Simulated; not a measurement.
# F6Rb2KBe, PBE: a self-consistent calculation at fixed positions

Program: an electronic-structure code (development build), plane waves with its own PAW datasets. The cell is a known structure type with other elements put in, at an estimated volume. It was generated, and needn't be a real material.

## Input

Lengths are in Å, energies in eV and positions fractional. Keys for the starting density, mixing and convergence are left out.

```yaml
crystal:
  lattice:
    - [0.0, 4.356426, 4.356426]
    - [4.356426, 0.0, 4.356426]
    - [4.356426, 4.356426, 0.0]
  atoms:
    - { symbol: F, position: [0.78, 0.22, 0.22] }
    - { symbol: F, position: [0.22, 0.78, 0.22] }
    - { symbol: F, position: [0.22, 0.78, 0.78] }
    - { symbol: F, position: [0.78, 0.22, 0.78] }
    - { symbol: F, position: [0.22, 0.22, 0.78] }
    - { symbol: F, position: [0.78, 0.78, 0.22] }
    - { symbol: Rb, position: [0.25, 0.25, 0.25] }
    - { symbol: Rb, position: [0.75, 0.75, 0.75] }
    - { symbol: K, position: [0.5, 0.5, 0.5] }
    - { symbol: Be, position: [0.0, 0.0, 0.0] }
kpoints:
  mp_grid: { grid: [4, 4, 4], shift: [0.0, 0.0, 0.0] }
magnetization:
  spin_polarized: false
scf:
  occupations: { method: gaussian, width: 0.0447 }
  lower_state_search: "off"
hamiltonian:
  pseudopotentials: { kind: paw }
  xc: pbe
basis:
  ecutwfc: 420
```

## Result

- Free energy: -13023.4171 eV per cell, -1302.3417 eV per atom (its zero depends on the PAW datasets)
- Energy extrapolated to zero smearing: -13023.4051 eV per cell
- Valence electrons: 71
- k-points at the start of the run: 8
- Spin: not polarised

Electrons near each atom are the smooth valence density's integral over a sphere (radii in Å: F 0.96, Rb 1.40, K 1.40, Be 1.31). The spheres may overlap, only waves up to 11 Å⁻¹ are summed, and the values aren't ionic charges.

| Atom | Electrons |
|---|---|
| F 1 | 6.63 |
| F 2 | 6.63 |
| F 3 | 6.63 |
| F 4 | 6.63 |
| F 5 | 6.63 |
| F 6 | 6.63 |
| Rb 7 | 7.45 |
| Rb 8 | 7.45 |
| K 9 | 7.99 |
| Be 10 | 2.10 |

Long-wave Fourier components of the smooth valence density, as its integral over the cell times exp(-iG·r), in electrons:

| h k l | d, Å | Re | Im |
|---|---|---|---|
| 0 0 1 | 5.030 | 1.33 | 0.00 |
| 0 1 0 | 5.030 | 1.33 | 0.00 |
| 1 0 0 | 5.030 | 1.33 | 0.00 |
| 1 1 1 | 5.030 | 1.33 | 0.00 |
| 0 1 1 | 4.356 | 9.07 | 0.00 |
| 1 0 1 | 4.356 | 9.07 | 0.00 |
| 1 1 0 | 4.356 | 9.07 | 0.00 |
| 0 1 -1 | 3.080 | 4.65 | 0.00 |
| 1 0 -1 | 3.080 | 4.65 | 0.00 |
| 1 1 2 | 3.080 | 4.65 | 0.00 |
| 1 2 1 | 3.080 | 4.65 | 0.00 |
| 1 -1 0 | 3.080 | 4.65 | 0.00 |
| 2 1 1 | 3.080 | 4.65 | 0.00 |
| 0 1 2 | 2.627 | -5.88 | 0.00 |

This state isn't known to be the ground state.
